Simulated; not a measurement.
# Nd2Ag2Se2Li2, PBE: a self-consistent calculation at fixed positions

Program: an electronic-structure code (development build), plane waves with its own PAW datasets. The cell is a known structure type with other elements put in, at an estimated volume. It was generated, and needn't be a real material.

## Input

Lengths are in Å, energies in eV and positions fractional. Keys for the starting density, mixing and convergence are left out.

```yaml
crystal:
  lattice:
    - [4.11877153, 0.0, 0.0]
    - [0.0, 4.11877153, 0.0]
    - [0.0, 0.0, 9.13952915]
  atoms:
    - { symbol: Nd, position: [0.25, 0.25, 0.34758], spin: 3.0 }
    - { symbol: Nd, position: [0.75, 0.75, 0.65242], spin: 3.0 }
    - { symbol: Ag, position: [0.75, 0.25, 0.0], spin: 0.0 }
    - { symbol: Ag, position: [0.25, 0.75, 0.0], spin: 0.0 }
    - { symbol: Se, position: [0.75, 0.75, 0.1968], spin: 0.0 }
    - { symbol: Se, position: [0.25, 0.25, 0.8032], spin: 0.0 }
    - { symbol: Li, position: [0.75, 0.25, 0.5], spin: 0.0 }
    - { symbol: Li, position: [0.25, 0.75, 0.5], spin: 0.0 }
kpoints:
  mp_grid: { grid: [5, 5, 2], shift: [0.5, 0.5, 0.5] }
magnetization:
  spin_polarized: true
scf:
  occupations: { method: fermi_dirac }
hamiltonian:
  pseudopotentials: { kind: paw }
  xc: pbe
basis:
  ecutwfc: 420
```

## Result

- Free energy: -41189.0480 eV per cell, -5148.6310 eV per atom (its zero depends on the PAW datasets)
- Energy extrapolated to zero smearing: -41188.8839 eV per cell
- Valence electrons: 104
- k-points at the start of the run: 25 (the crystal's symmetry wasn't imposed)
- Spin: collinear
- Total spin moment of the cell: about 10.7 μB

Electrons near each atom are the smooth valence density's integral over a sphere (radii in Å: Nd 1.40, Ag 1.40, Se 1.40, Li 1.40). The spheres may overlap, only waves up to 11 Å⁻¹ are summed, and the values aren't ionic charges. The spin moments are the program's own, from other spheres that don't overlap.

| Atom | Electrons | Spin moment, μB |
|---|---|---|
| Nd 1 | 11.79 | 3.59 |
| Nd 2 | 11.79 | 3.59 |
| Ag 3 | 18.10 | 0.02 |
| Ag 4 | 18.10 | 0.02 |
| Se 5 | 15.00 | 0.00 |
| Se 6 | 15.00 | 0.00 |
| Li 7 | 3.40 | 0.42 |
| Li 8 | 3.40 | 0.42 |

Long-wave Fourier components of the smooth valence density, as its integral over the cell times exp(-iG·r), in electrons:

| h k l | d, Å | Re | Im |
|---|---|---|---|
| 0 0 1 | 9.139 | 25.9 | 0.00 |
| 0 0 2 | 4.570 | 8.75 | 0.00 |
| 0 1 1 | 3.755 | 9.64 | 0.00 |
| 0 1 -1 | 3.755 | -9.64 | 0.00 |
| 1 0 1 | 3.755 | 9.64 | 0.00 |
| 1 0 -1 | 3.755 | -9.64 | 0.00 |
| 0 1 2 | 3.059 | 26.4 | 0.00 |
| 0 1 -2 | 3.059 | -26.4 | 0.00 |
| 1 0 2 | 3.059 | 26.4 | 0.00 |
| 1 0 -2 | 3.059 | -26.4 | 0.00 |
| 0 0 3 | 3.046 | 16.2 | 0.00 |
| 1 1 0 | 2.912 | -5.74 | 0.00 |
| 1 -1 0 | 2.912 | 5.74 | 0.00 |
| 1 1 1 | 2.775 | 20.5 | 0.00 |

This state isn't known to be the ground state. An open f shell has many self-consistent states, and a run often ends in a higher one.
